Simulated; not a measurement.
# Sn2P2Sr, Hartree-Fock: a self-consistent calculation at fixed positions

Program: an electronic-structure code (development build), plane waves with its own PAW datasets. The cell is a known structure type with other elements put in, then strained and with its atoms displaced. It was generated, and needn't be a real material.

## Input

Lengths are in Å, energies in eV and positions fractional. Keys for the starting density, mixing and convergence are left out.

```yaml
crystal:
  lattice:
    - [2.123647, 3.502467, 0.030108]
    - [-2.001677, 3.432047, -0.131168]
    - [0.301127, -2.435157, 8.682766]
  atoms:
    - { symbol: Sn, position: [0.987374, 0.994342, 0.998949] }
    - { symbol: Sn, position: [0.620866, 0.565252, 0.762459] }
    - { symbol: P, position: [0.386113, 0.414371, 0.161129] }
    - { symbol: P, position: [0.213823, 0.212432, 0.57697] }
    - { symbol: Sr, position: [0.783602, 0.747832, 0.393187] }
kpoints:
  mp_grid: { grid: [3, 3, 1], shift: [0, 0, 0] }
magnetization:
  spin_polarized: false
scf:
  occupations: { method: gaussian, width: 0.0108 }
hamiltonian:
  pseudopotentials: { kind: paw }
  xc: hf
basis:
  ecutwfc: 420
```

## Result

The hybrid ran on the mesh above. Its free energy and density were then corrected to a 5×5×2 mesh, by adding the change that a PBE run showed between the two meshes.

- Free energy: -16917.5460 eV per cell, -3383.5092 eV per atom (its zero depends on the PAW datasets)
- Valence electrons: 48
- k-points at the start of the run: 5
- Spin: not polarised

Electrons near each atom are the smooth valence density's integral over a sphere (radii in Å: Sn 1.40, P 1.39, Sr 1.40). The spheres may overlap, only waves up to 11 Å⁻¹ are summed, and the values aren't ionic charges.

| Atom | Electrons |
|---|---|
| Sn 1 | 12.12 |
| Sn 2 | 12.05 |
| P 3 | 4.58 |
| P 4 | 4.64 |
| Sr 5 | 8.12 |

Long-wave Fourier components of the smooth valence density, as its integral over the cell times exp(-iG·r), in electrons:

| h k l | d, Å | Re | Im |
|---|---|---|---|
| 0 0 1 | 8.626 | 5.38 | 5.71 |
| 0 0 2 | 4.313 | 2.08 | 2.67 |
| 1 0 0 | 3.587 | 2.34 | 8.25 |
| 1 1 -1 | 3.448 | 4.39 | -3.45 |
| 0 1 -1 | 3.434 | 7.11 | 3.86 |
| 1 0 -1 | 3.417 | 9.36 | 3.72 |
| 0 1 0 | 3.414 | -0.78 | 5.71 |
| 1 1 0 | 3.321 | 5.77 | -4.99 |
| 1 0 1 | 3.216 | 2.81 | -6.61 |
| 1 1 -2 | 3.094 | 1.40 | 10.4 |
| 0 1 -2 | 3.006 | 23.9 | -2.53 |
| 0 1 1 | 2.966 | 5.94 | -7.62 |
| 1 0 -2 | 2.882 | 21.8 | -5.17 |
| 0 0 3 | 2.875 | 5.89 | -9.75 |

This state isn't known to be the ground state.
